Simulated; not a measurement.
# Ag4Lu, HSE06: a self-consistent calculation at fixed positions

Program: an electronic-structure code (development build), plane waves with its own PAW datasets. The cell matches entry 2105365 of the Crystallography Open Database, at 1.031 times its volume per atom.

## Input

Lengths are in Å, energies in eV and positions fractional. Keys for the starting density, mixing and convergence are left out.

```yaml
crystal:
  lattice:
    - [0.0, 0.0, 4.200195]
    - [3.36856, -3.36856, 2.100097]
    - [3.36856, 3.36856, -2.100097]
  atoms:
    - { symbol: Ag, position: [0.4, 0.8, 0.6] }
    - { symbol: Ag, position: [0.2, 0.4, 0.8] }
    - { symbol: Ag, position: [0.6, 0.2, 0.4] }
    - { symbol: Ag, position: [0.8, 0.6, 0.2] }
    - { symbol: Lu, position: [0.0, 0.0, 0.0] }
kpoints:
  mp_grid: { grid: [3, 2, 2], shift: [0, 0, 0] }
magnetization:
  spin_polarized: false
scf:
  occupations: { method: fermi_dirac }
hamiltonian:
  pseudopotentials: { kind: paw }
  xc: hse06
basis:
  ecutwfc: 420
```

## Result

The hybrid ran on the mesh above. Its free energy and density were then corrected to a 5×4×4 mesh, by adding the change that a PBE run showed between the two meshes.

- Free energy: -45108.4842 eV per cell, -9021.6968 eV per atom (its zero depends on the PAW datasets)
- Valence electrons: 101
- k-points at the start of the run: 8
- Spin: not polarised

Electrons near each atom are the smooth valence density's integral over a sphere (radii in Å: Ag 1.40, Lu 1.40). The spheres may overlap, only waves up to 11 Å⁻¹ are summed, and the values aren't ionic charges.

| Atom | Electrons |
|---|---|
| Ag 1 | 18.12 |
| Ag 2 | 18.12 |
| Ag 3 | 18.12 |
| Ag 4 | 18.12 |
| Lu 5 | 22.81 |

Long-wave Fourier components of the smooth valence density, as its integral over the cell times exp(-iG·r), in electrons:

| h k l | d, Å | Re | Im |
|---|---|---|---|
| 0 0 1 | 4.764 | 4.96 | 0.00 |
| 0 1 0 | 4.764 | 4.96 | 0.00 |
| 1 0 0 | 3.564 | 4.56 | 0.00 |
| 1 0 -1 | 3.564 | 4.57 | 0.00 |
| 1 1 0 | 3.564 | 4.56 | 0.00 |
| 1 1 -1 | 3.564 | 4.57 | 0.00 |
| 0 1 1 | 3.369 | 4.50 | 0.00 |
| 0 1 -1 | 3.369 | 4.50 | 0.00 |
| 1 0 1 | 2.448 | 57.3 | 0.00 |
| 1 0 -2 | 2.448 | 4.45 | 0.00 |
| 1 1 1 | 2.448 | 4.45 | 0.00 |
| 1 1 -2 | 2.448 | 57.3 | 0.00 |
| 1 2 0 | 2.448 | 57.3 | 0.00 |
| 1 2 -1 | 2.448 | 4.46 | 0.00 |

This state isn't known to be the ground state.
